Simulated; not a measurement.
# Pt, HSE06: a self-consistent calculation at fixed positions

Program: an electronic-structure code (development build), plane waves with its own PAW datasets. The system is an isolated atom, molecule or cluster in a periodic box.

## Input

Lengths are in Å, energies in eV and positions fractional. Keys for the starting density, mixing and convergence are left out.

```yaml
crystal:
  lattice:
    - [7.571718, 0.0, 0.0]
    - [0.0, 7.46069, 0.0]
    - [0.0, 0.0, 7.35496]
  atoms:
    - { symbol: Pt, position: [0.5, 0.5, 0.5], spin: 2.0 }
kpoints:
  mp_grid: { grid: [1, 1, 1], shift: [0, 0, 0] }
magnetization:
  spin_polarized: true
scf:
  occupations: { method: gaussian, width: 0.023 }
hamiltonian:
  pseudopotentials: { kind: paw }
  xc: hse06
basis:
  ecutwfc: 420
```

## Result

- Free energy: -12520.2946 eV per cell, -12520.2946 eV per atom (its zero depends on the PAW datasets)
- Energy extrapolated to zero smearing: -12520.2946 eV per cell
- Valence electrons: 18
- k-points at the start of the run: 1
- Spin: collinear
- Total spin moment of the cell: about 2.0 μB

Electrons near each atom are the smooth valence density's integral over a sphere (radii in Å: Pt 1.40). The spheres may overlap, only waves up to 11 Å⁻¹ are summed, and the values aren't ionic charges. The spin moments are the program's own, from other spheres that don't overlap.

| Atom | Electrons | Spin moment, μB |
|---|---|---|
| Pt 1 | 16.48 | 1.98 |

Long-wave Fourier components of the smooth valence density, as its integral over the cell times exp(-iG·r), in electrons:

| h k l | d, Å | Re | Im |
|---|---|---|---|
| 1 0 0 | 7.572 | -16.5 | 0.00 |
| 0 1 0 | 7.461 | -16.4 | 0.00 |
| 0 0 1 | 7.355 | -16.4 | 0.00 |
| 1 1 0 | 5.314 | 15.2 | 0.00 |
| 1 -1 0 | 5.314 | 15.1 | 0.00 |
| 1 0 1 | 5.276 | 15.1 | 0.00 |
| 1 0 -1 | 5.276 | 15.0 | 0.00 |
| 0 1 1 | 5.238 | 15.1 | 0.00 |
| 0 1 -1 | 5.238 | 15.0 | 0.00 |
| 1 1 1 | 4.308 | -14.0 | 0.00 |
| 1 1 -1 | 4.308 | -13.8 | 0.00 |
| 1 -1 1 | 4.308 | -13.8 | 0.00 |
| 1 -1 -1 | 4.308 | -13.8 | 0.00 |
| 2 0 0 | 3.786 | 13.0 | 0.00 |

This state isn't known to be the ground state.
